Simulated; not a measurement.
# K4Al4Si4O16, PBE: a self-consistent calculation at fixed positions

Program: an electronic-structure code (development build), plane waves with its own PAW datasets. The cell is strained, with displaced atoms. It was generated, and needn't be a real material.

## Input

Lengths are in Å, energies in eV and positions fractional. Keys for the starting density, mixing and convergence are left out.

```yaml
crystal:
  lattice:
    - [7.878094, 4.613442, 0.086929]
    - [-2.533853, 4.453786, -0.009571]
    - [2.753575, 4.561985, 8.543736]
  atoms:
    - { symbol: K, position: [0.375881, 0.376368, 0.253262] }
    - { symbol: K, position: [0.86901, 0.879389, 0.249002] }
    - { symbol: K, position: [0.117713, 0.127067, 0.753704] }
    - { symbol: K, position: [0.624436, 0.616849, 0.749542] }
    - { symbol: Al, position: [0.141123, 0.470244, 0.05742] }
    - { symbol: Al, position: [0.636662, 0.976013, 0.06263] }
    - { symbol: Al, position: [0.054532, 0.716795, 0.555847] }
    - { symbol: Al, position: [0.553217, 0.219134, 0.558597] }
    - { symbol: Si, position: [0.448085, 0.790543, 0.439502] }
    - { symbol: Si, position: [0.943018, 0.283228, 0.444669] }
    - { symbol: Si, position: [0.357599, 0.024359, 0.94592] }
    - { symbol: Si, position: [0.866319, 0.536774, 0.940113] }
    - { symbol: O, position: [0.309891, 0.709579, 0.992557] }
    - { symbol: O, position: [0.813267, 0.199969, 0.997983] }
    - { symbol: O, position: [0.49621, 0.123763, 0.000318] }
    - { symbol: O, position: [0.996342, 0.609732, 0.000481] }
    - { symbol: O, position: [0.198311, 0.187789, 0.993427] }
    - { symbol: O, position: [0.705182, 0.686779, 0.995474] }
    - { symbol: O, position: [0.253441, 0.860751, 0.505098] }
    - { symbol: O, position: [0.753007, 0.364199, 0.499012] }
    - { symbol: O, position: [0.053383, 0.432953, 0.498291] }
    - { symbol: O, position: [0.559542, 0.944497, 0.498155] }
    - { symbol: O, position: [0.442163, 0.452075, 0.500196] }
    - { symbol: O, position: [0.941619, 0.954408, 0.50017] }
    - { symbol: O, position: [0.036767, 0.370782, 0.255008] }
    - { symbol: O, position: [0.540592, 0.8687, 0.259901] }
    - { symbol: O, position: [0.453043, 0.113325, 0.763587] }
    - { symbol: O, position: [0.947208, 0.620764, 0.765178] }
kpoints:
  mp_grid: { grid: [3, 4, 2], shift: [0.0, 0.0, 0.5] }
magnetization:
  spin_polarized: false
scf:
  occupations: { method: fermi_dirac }
  lower_state_search: "off"
hamiltonian:
  pseudopotentials: { kind: paw }
  xc: pbe
basis:
  ecutwfc: 420
```

## Result

- Free energy: -19959.6269 eV per cell, -712.8438 eV per atom (its zero depends on the PAW datasets)
- Energy extrapolated to zero smearing: -19959.6269 eV per cell
- Valence electrons: 160
- k-points at the start of the run: 12
- Spin: not polarised

Electrons near each atom are the smooth valence density's integral over a sphere (radii in Å: K 1.40, Al 1.40, Si 1.40, O 0.95). The spheres may overlap, only waves up to 11 Å⁻¹ are summed, and the values aren't ionic charges.

| Atom | Electrons |
|---|---|
| K 1 | 7.84 |
| K 2 | 7.84 |
| K 3 | 7.84 |
| K 4 | 7.84 |
| Al 5 | 4.95 |
| Al 6 | 4.71 |
| Al 7 | 4.60 |
| Al 8 | 4.99 |
| Si 9 | 7.23 |
| Si 10 | 7.27 |
| Si 11 | 7.70 |
| Si 12 | 7.96 |
| O 13 | 5.97 |
| O 14 | 5.89 |
| O 15 | 5.84 |
| O 16 | 5.89 |
| O 17 | 5.95 |
| O 18 | 5.94 |
| O 19 | 5.89 |
| O 20 | 5.91 |
| O 21 | 5.93 |
| O 22 | 5.91 |
| O 23 | 5.89 |
| O 24 | 5.91 |
| O 25 | 5.96 |
| O 26 | 6.02 |
| O 27 | 5.98 |
| O 28 | 6.02 |

Long-wave Fourier components of the smooth valence density, as the integral over the cell of the density times exp(-iG·r), in electrons:

| h k l | d, Å | Re | Im |
|---|---|---|---|
| 0 0 1 | 8.504 | 0.61 | 0.68 |
| 1 0 1 | 8.109 | 1.35 | 0.06 |
| 1 0 0 | 7.978 | 0.42 | 1.06 |
| 0 1 0 | 4.911 | 0.06 | -0.79 |
| 0 1 1 | 4.901 | -0.24 | -0.02 |
| 1 0 2 | 4.859 | 0.90 | -0.75 |
| 1 0 -1 | 4.774 | 0.45 | -0.71 |
| 2 0 1 | 4.564 | -2.48 | 1.39 |
| 1 1 1 | 4.492 | -1.70 | 0.50 |
| 1 -1 0 | 4.444 | -1.88 | -0.03 |
| 0 0 2 | 4.252 | 26.1 | 6.47 |
| 2 0 2 | 4.054 | -22.2 | 5.31 |
| 2 0 0 | 3.989 | 21.0 | 5.88 |
| 1 1 2 | 3.982 | 21.3 | -5.47 |

This state isn't known to be the ground state.
